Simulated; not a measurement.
# Cs2InAgCl6, r2SCAN: a self-consistent calculation at fixed positions

Program: an electronic-structure code (development build), plane waves with its own PAW datasets. The cell is strained, with displaced atoms. It was generated, and needn't be a real material.

## Input

Lengths are in Å, energies in eV and positions fractional. Keys for the starting density, mixing and convergence are left out.

```yaml
crystal:
  lattice:
    - [-0.034836, 5.206806, 5.190725]
    - [5.363664, -0.025241, 5.181129]
    - [5.364598, 5.198144, -0.026174]
  atoms:
    - { symbol: Cs, position: [0.244668, 0.249487, 0.255575] }
    - { symbol: Cs, position: [0.74598, 0.752927, 0.749581] }
    - { symbol: In, position: [0.002217, 0.997732, 0.999643] }
    - { symbol: Ag, position: [0.502714, 0.490328, 0.50435] }
    - { symbol: Cl, position: [0.757102, 0.237481, 0.247399] }
    - { symbol: Cl, position: [0.240854, 0.762144, 0.240226] }
    - { symbol: Cl, position: [0.242463, 0.756914, 0.761192] }
    - { symbol: Cl, position: [0.761958, 0.244392, 0.758627] }
    - { symbol: Cl, position: [0.234824, 0.240975, 0.763285] }
    - { symbol: Cl, position: [0.759961, 0.762865, 0.235732] }
kpoints:
  mp_grid: { grid: [3, 3, 3], shift: [0.0, 0.0, 0.5] }
magnetization:
  spin_polarized: false
scf:
  occupations: { method: fermi_dirac }
  lower_state_search: "off"
hamiltonian:
  pseudopotentials: { kind: paw }
  xc: r2scan
total_charge: 2
basis:
  ecutwfc: 500
```

## Result

- Free energy: -31111.1946 eV per cell, -3111.1195 eV per atom (its zero depends on the PAW datasets)
- Energy extrapolated to zero smearing: -31111.0162 eV per cell
- Valence electrons: 90
- k-points at the start of the run: 14
- Spin: not polarised

Electrons near each atom are the smooth valence density's integral over a sphere (radii in Å: Cs 1.40, In 1.40, Ag 1.40, Cl 1.28). The spheres may overlap, only waves up to 11 Å⁻¹ are summed, and the values aren't ionic charges.

| Atom | Electrons |
|---|---|
| Cs 1 | 6.64 |
| Cs 2 | 6.64 |
| In 3 | 11.26 |
| Ag 4 | 17.61 |
| Cl 5 | 6.07 |
| Cl 6 | 6.10 |
| Cl 7 | 6.08 |
| Cl 8 | 6.10 |
| Cl 9 | 6.11 |
| Cl 10 | 6.10 |

Long-wave Fourier components of the smooth valence density, as its integral over the cell times exp(-iG·r), in electrons:

| h k l | d, Å | Re | Im |
|---|---|---|---|
| 1 0 0 | 6.097 | -3.62 | 0.14 |
| 0 0 1 | 6.085 | -3.96 | 0.48 |
| 0 1 0 | 6.083 | -3.57 | -0.87 |
| 1 1 1 | 6.045 | -3.66 | -0.26 |
| 0 1 1 | 5.381 | 25.6 | 0.83 |
| 1 0 1 | 5.215 | 25.5 | -1.01 |
| 1 1 0 | 5.199 | 25.6 | 0.29 |
| 1 -1 0 | 3.757 | 22.7 | -0.76 |
| 1 0 -1 | 3.752 | 22.7 | -0.09 |
| 1 1 2 | 3.733 | 22.6 | 0.40 |
| 1 2 1 | 3.726 | 22.6 | 0.79 |
| 0 1 -1 | 3.688 | 22.4 | 2.17 |
| 2 1 1 | 3.676 | 22.4 | 0.22 |
| 1 -1 -1 | 3.236 | -5.27 | 0.43 |

This state isn't known to be the ground state.
